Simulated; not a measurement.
# O7Sc2Si2, r2SCAN: a self-consistent calculation at fixed positions

Program: an electronic-structure code (development build), plane waves with its own PAW datasets. The cell is strained, with displaced atoms. It was generated, and needn't be a real material.

## Input

Lengths are in Å, energies in eV and positions fractional. Keys for the starting density, mixing and convergence are left out.

```yaml
crystal:
  lattice:
    - [3.347505, 4.349743, 0.115446]
    - [3.248859, -4.274255, 0.025295]
    - [0.950935, -0.036427, -4.623896]
  atoms:
    - { symbol: O, position: [0.410172, 0.064561, 0.807512] }
    - { symbol: O, position: [0.930162, 0.601419, 0.191172] }
    - { symbol: O, position: [0.590663, 0.919747, 0.215287] }
    - { symbol: O, position: [0.069803, 0.397013, 0.789822] }
    - { symbol: O, position: [0.983083, 0.018365, 0.479625] }
    - { symbol: O, position: [0.383018, 0.380313, 0.300588] }
    - { symbol: O, position: [0.612865, 0.61307, 0.721501] }
    - { symbol: Sc, position: [0.314354, 0.698979, 0.009895] }
    - { symbol: Sc, position: [0.682202, 0.312859, 0.005291] }
    - { symbol: Si, position: [0.230997, 0.22259, 0.591136] }
    - { symbol: Si, position: [0.773491, 0.789673, 0.401802] }
kpoints:
  mp_grid: { grid: [4, 4, 4], shift: [0.5, 0.0, 0.0] }
magnetization:
  spin_polarized: false
scf:
  occupations: { method: fermi_dirac }
  lower_state_search: "off"
hamiltonian:
  pseudopotentials: { kind: paw }
  xc: r2scan
basis:
  ecutwfc: 500
```

## Result

- Free energy: -9557.4964 eV per cell, -868.8633 eV per atom (its zero depends on the PAW datasets)
- Energy extrapolated to zero smearing: -9557.4964 eV per cell
- Valence electrons: 72
- k-points at the start of the run: 32
- Spin: not polarised

Electrons near each atom are the smooth valence density's integral over a sphere (radii in Å: O 0.95, Sc 1.40, Si 1.40). The spheres may overlap, only waves up to 11 Å⁻¹ are summed, and the values aren't ionic charges.

| Atom | Electrons |
|---|---|
| O 1 | 5.84 |
| O 2 | 5.78 |
| O 3 | 5.92 |
| O 4 | 5.79 |
| O 5 | 6.02 |
| O 6 | 5.95 |
| O 7 | 5.85 |
| Sc 8 | 9.89 |
| Sc 9 | 9.80 |
| Si 10 | 6.34 |
| Si 11 | 6.59 |

Long-wave Fourier components of the smooth valence density, as its integral over the cell times exp(-iG·r), in electrons:

| h k l | d, Å | Re | Im |
|---|---|---|---|
| 1 0 0 | 5.251 | -8.44 | 0.44 |
| 0 1 0 | 5.119 | -6.80 | -0.17 |
| 0 0 1 | 4.642 | 11.3 | -1.38 |
| 1 -1 0 | 4.311 | -2.28 | 1.01 |
| 0 1 1 | 3.739 | -3.42 | 0.61 |
| 1 0 1 | 3.735 | -4.70 | -0.49 |
| 1 0 -1 | 3.267 | -11.9 | 0.05 |
| 1 1 0 | 3.244 | -1.93 | -0.71 |
| 0 1 -1 | 3.201 | -12.2 | 2.19 |
| 1 -1 -1 | 3.191 | -20.7 | -2.10 |
| 1 -1 1 | 3.127 | -20.3 | -2.82 |
| 1 1 1 | 2.918 | 15.0 | -1.83 |
| 2 -1 0 | 2.654 | 7.58 | 1.93 |
| 2 0 0 | 2.625 | 5.43 | 0.78 |

This state isn't known to be the ground state.
